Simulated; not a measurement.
# O4F4Sb4, r2SCAN: a self-consistent calculation at fixed positions

Program: an electronic-structure code (development build), plane waves with its own PAW datasets. The cell is strained, with displaced atoms. It was generated, and needn't be a real material.

## Input

Lengths are in Å, energies in eV and positions fractional. Keys for the starting density, mixing and convergence are left out.

```yaml
crystal:
  lattice:
    - [8.741975, 0.151713, -0.174931]
    - [0.070086, 4.207589, 0.033532]
    - [-0.108097, 0.044854, 5.583461]
  atoms:
    - { symbol: O, position: [0.043984, 0.784351, 0.088179] }
    - { symbol: O, position: [0.449343, 0.235669, 0.589025] }
    - { symbol: O, position: [0.543957, 0.71812, 0.427737] }
    - { symbol: O, position: [0.955146, 0.225925, 0.945715] }
    - { symbol: F, position: [0.26507, 0.201728, 0.054397] }
    - { symbol: F, position: [0.23409, 0.754713, 0.55463] }
    - { symbol: F, position: [0.764073, 0.232507, 0.454132] }
    - { symbol: F, position: [0.747492, 0.758693, 0.915907] }
    - { symbol: Sb, position: [0.06576, 0.227936, 0.202515] }
    - { symbol: Sb, position: [0.427781, 0.777951, 0.723555] }
    - { symbol: Sb, position: [0.587699, 0.230826, 0.301814] }
    - { symbol: Sb, position: [0.921284, 0.770133, 0.802833] }
kpoints:
  mp_grid: { grid: [2, 4, 3], shift: [0.0, 0.0, 0.5] }
magnetization:
  spin_polarized: false
scf:
  occupations: { method: cold, width: 0.1964 }
  lower_state_search: "off"
hamiltonian:
  pseudopotentials: { kind: paw }
  xc: r2scan
basis:
  ecutwfc: 500
```

## Result

- Free energy: -31506.4226 eV per cell, -2625.5352 eV per atom (its zero depends on the PAW datasets)
- Energy extrapolated to zero smearing: -31506.4226 eV per cell
- Valence electrons: 112
- k-points at the start of the run: 14
- Spin: not polarised

Electrons near each atom are the smooth valence density's integral over a sphere (radii in Å: O 0.95, F 0.96, Sb 1.40). The spheres may overlap, only waves up to 11 Å⁻¹ are summed, and the values aren't ionic charges.

| Atom | Electrons |
|---|---|
| O 1 | 5.88 |
| O 2 | 5.74 |
| O 3 | 5.74 |
| O 4 | 6.00 |
| F 5 | 6.75 |
| F 6 | 6.76 |
| F 7 | 6.88 |
| F 8 | 6.94 |
| Sb 9 | 14.00 |
| Sb 10 | 13.30 |
| Sb 11 | 13.65 |
| Sb 12 | 14.17 |

Long-wave Fourier components of the smooth valence density, as the integral over the cell of the density times exp(-iG·r), in electrons:

| h k l | d, Å | Re | Im |
|---|---|---|---|
| 1 0 0 | 8.733 | 1.21 | 1.84 |
| 0 0 1 | 5.580 | 1.23 | 1.19 |
| 1 0 -1 | 4.789 | 27.7 | 1.67 |
| 1 0 1 | 4.619 | 27.2 | -3.58 |
| 2 0 0 | 4.367 | 18.8 | 1.17 |
| 0 1 0 | 4.205 | 10.4 | 0.09 |
| 1 1 0 | 3.841 | 2.83 | -1.83 |
| 1 -1 0 | 3.739 | 1.11 | -1.32 |
| 2 0 -1 | 3.507 | 36.4 | 4.55 |
| 0 1 1 | 3.386 | -32.6 | 1.13 |
| 2 0 1 | 3.374 | -31.4 | 1.79 |
| 0 1 -1 | 3.331 | 39.0 | 0.71 |
| 1 1 -1 | 3.167 | -16.9 | 1.53 |
| 1 1 1 | 3.161 | -19.5 | -6.21 |

This state isn't known to be the ground state.
